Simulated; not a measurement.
# Pb4Y2, PBE with spin-orbit coupling: a self-consistent calculation at fixed positions

Program: an electronic-structure code (development build), plane waves with its own PAW datasets. The cell matches entry 1523371 of the Crystallography Open Database, at 0.973 times its volume per atom.

## Input

Lengths are in Å, energies in eV and positions fractional. Keys for the starting density, mixing and convergence are left out.

```yaml
crystal:
  lattice:
    - [2.25439004, 8.15544179, 0.0]
    - [2.25439004, -8.15544179, 0.0]
    - [0.0, 0.0, -4.40968602]
  atoms:
    - { symbol: Pb, position: [0.43, 0.57, 0.75] }
    - { symbol: Pb, position: [0.57, 0.43, 0.25] }
    - { symbol: "Y", position: [0.1, 0.9, 0.75] }
    - { symbol: "Y", position: [0.9, 0.1, 0.25] }
    - { symbol: Pb, position: [0.75, 0.25, 0.75] }
    - { symbol: Pb, position: [0.25, 0.75, 0.25] }
kpoints:
  mp_grid: { grid: [4, 4, 4], shift: [0.5, 0.5, 0.0] }
magnetization:
  noncollinear: true
  spin_orbit: true
scf:
  occupations: { method: fermi_dirac }
hamiltonian:
  pseudopotentials: { kind: paw_fr }
  xc: pbe
basis:
  ecutwfc: 420
```

## Result

- Free energy: -55481.6025 eV per cell, -9246.9338 eV per atom (its zero depends on the PAW datasets)
- Energy extrapolated to zero smearing: -55481.5435 eV per cell
- Valence electrons: 78
- k-points at the start of the run: 18
- Spin: spinor wavefunctions, with every site's spin moment under 0.01 μB

Electrons near each atom are the smooth valence density's integral over a sphere (radii in Å: Pb 1.40, Y 1.40). The spheres may overlap, only waves up to 11 Å⁻¹ are summed, and the values aren't ionic charges.

| Atom | Electrons |
|---|---|
| Pb 1 | 12.19 |
| Pb 2 | 12.19 |
| Y 3 | 8.86 |
| Y 4 | 8.86 |
| Pb 5 | 12.16 |
| Pb 6 | 12.16 |

Long-wave Fourier components of the smooth valence density, as its integral over the cell times exp(-iG·r), in electrons:

| h k l | d, Å | Re | Im |
|---|---|---|---|
| 1 -1 0 | 8.155 | -3.19 | 0.00 |
| 0 1 0 | 4.346 | -6.46 | 0.00 |
| 1 0 0 | 4.346 | -6.46 | 0.00 |
| 2 -2 0 | 4.078 | 4.43 | 0.00 |
| 1 -1 1 | 3.879 | -1.77 | 0.00 |
| 1 -1 -1 | 3.879 | 1.77 | 0.00 |
| 1 -2 0 | 3.471 | -8.03 | 0.00 |
| 2 -1 0 | 3.471 | -8.03 | 0.00 |
| 0 1 1 | 3.095 | 2.61 | 0.00 |
| 0 1 -1 | 3.095 | -2.61 | 0.00 |
| 1 0 1 | 3.095 | -2.61 | 0.00 |
| 1 0 -1 | 3.095 | 2.61 | 0.00 |
| 2 -2 1 | 2.994 | -8.69 | 0.00 |
| 2 -2 -1 | 2.994 | 8.69 | 0.00 |

This state isn't known to be the ground state.
